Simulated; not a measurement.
# Li2Mn4O8, PBE +U: a self-consistent calculation at fixed positions

Program: an electronic-structure code (development build), plane waves with its own PAW datasets. The cell is strained, with displaced atoms. It was generated, and needn't be a real material.

## Input

Lengths are in Å, energies in eV and positions fractional. Keys for the starting density, mixing and convergence are left out.

```yaml
crystal:
  lattice:
    - [-0.006625, 4.169758, 4.148089]
    - [4.149785, 0.010505, 4.130959]
    - [4.14872, 4.151564, 0.01157]
  atoms:
    - { symbol: Li, position: [0.093846, 0.123753, 0.112073] }
    - { symbol: Li, position: [0.843848, 0.880474, 0.895403] }
    - { symbol: Mn, position: [0.511058, 0.463424, 0.465494] }
    - { symbol: Mn, position: [0.995342, 0.49395, 0.493817] }
    - { symbol: Mn, position: [0.54919, 0.504885, 0.00815] }
    - { symbol: Mn, position: [0.545199, 0.954306, 0.515285] }
    - { symbol: O, position: [0.258126, 0.214966, 0.333415] }
    - { symbol: O, position: [0.300038, 0.781992, 0.713862] }
    - { symbol: O, position: [0.214865, 0.264677, 0.796759] }
    - { symbol: O, position: [0.758083, 0.308918, 0.750728] }
    - { symbol: O, position: [0.725177, 0.293206, 0.229642] }
    - { symbol: O, position: [0.769827, 0.713511, 0.734793] }
    - { symbol: O, position: [0.244018, 0.71921, 0.299508] }
    - { symbol: O, position: [0.766332, 0.689648, 0.266613] }
kpoints:
  mp_grid: { grid: [4, 4, 4], shift: [0.0, 0.0, 0.0] }
magnetization:
  spin_polarized: true
scf:
  occupations: { method: tetrahedron }
hamiltonian:
  pseudopotentials: { kind: paw }
  xc: pbe
  hubbard:
    projectors: all-electron-ortho-atomic
    sites: [{ species: Mn, l: d, u: 5.72, j: 0.49 }]
basis:
  ecutwfc: 420
```

## Result

- Free energy: -20532.4171 eV per cell, -1466.6012 eV per atom (its zero depends on the PAW datasets)
- Valence electrons: 114
- k-points at the start of the run: 36
- Spin: collinear
- Total spin moment of the cell: about -6.0 μB

Electrons near each atom are the smooth valence density's integral over a sphere (radii in Å: Li 1.40, Mn 1.40, O 0.95). The spheres may overlap, only waves up to 11 Å⁻¹ are summed, and the values aren't ionic charges. The spin moments are the program's own, from other spheres that don't overlap.

| Atom | Electrons | Spin moment, μB |
|---|---|---|
| Li 1 | 5.08 | 0.00 |
| Li 2 | 3.55 | 0.00 |
| Mn 3 | 15.50 | -2.98 |
| Mn 4 | 15.77 | -2.67 |
| Mn 5 | 15.88 | -2.82 |
| Mn 6 | 15.40 | 3.06 |
| O 7 | 5.63 | 0.12 |
| O 8 | 5.65 | 0.12 |
| O 9 | 5.62 | 0.21 |
| O 10 | 5.76 | 0.10 |
| O 11 | 6.00 | 0.02 |
| O 12 | 5.86 | 0.04 |
| O 13 | 5.73 | 0.03 |
| O 14 | 5.72 | 0.13 |

Long-wave Fourier components of the smooth valence density, as the integral over the cell of the density times exp(-iG·r), in electrons:

| h k l | d, Å | Re | Im |
|---|---|---|---|
| 1 0 0 | 4.805 | -20.5 | 9.21 |
| 1 1 1 | 4.795 | 26.5 | -10.5 |
| 0 1 0 | 4.779 | -27.7 | 0.54 |
| 0 0 1 | 4.777 | -25.3 | -1.94 |
| 1 0 1 | 4.155 | 1.14 | 5.01 |
| 0 1 1 | 4.153 | -0.78 | 2.15 |
| 1 1 0 | 4.134 | -1.80 | -10.6 |
| 2 1 1 | 2.941 | -1.93 | 11.9 |
| 1 -1 0 | 2.940 | 4.08 | -4.96 |
| 1 1 2 | 2.935 | -7.48 | 0.75 |
| 1 0 -1 | 2.932 | 3.85 | 0.98 |
| 1 2 1 | 2.928 | -4.91 | 10.5 |
| 0 1 -1 | 2.921 | 3.80 | -7.40 |
| 2 0 1 | 2.511 | -19.4 | -3.31 |

This state isn't known to be the ground state.
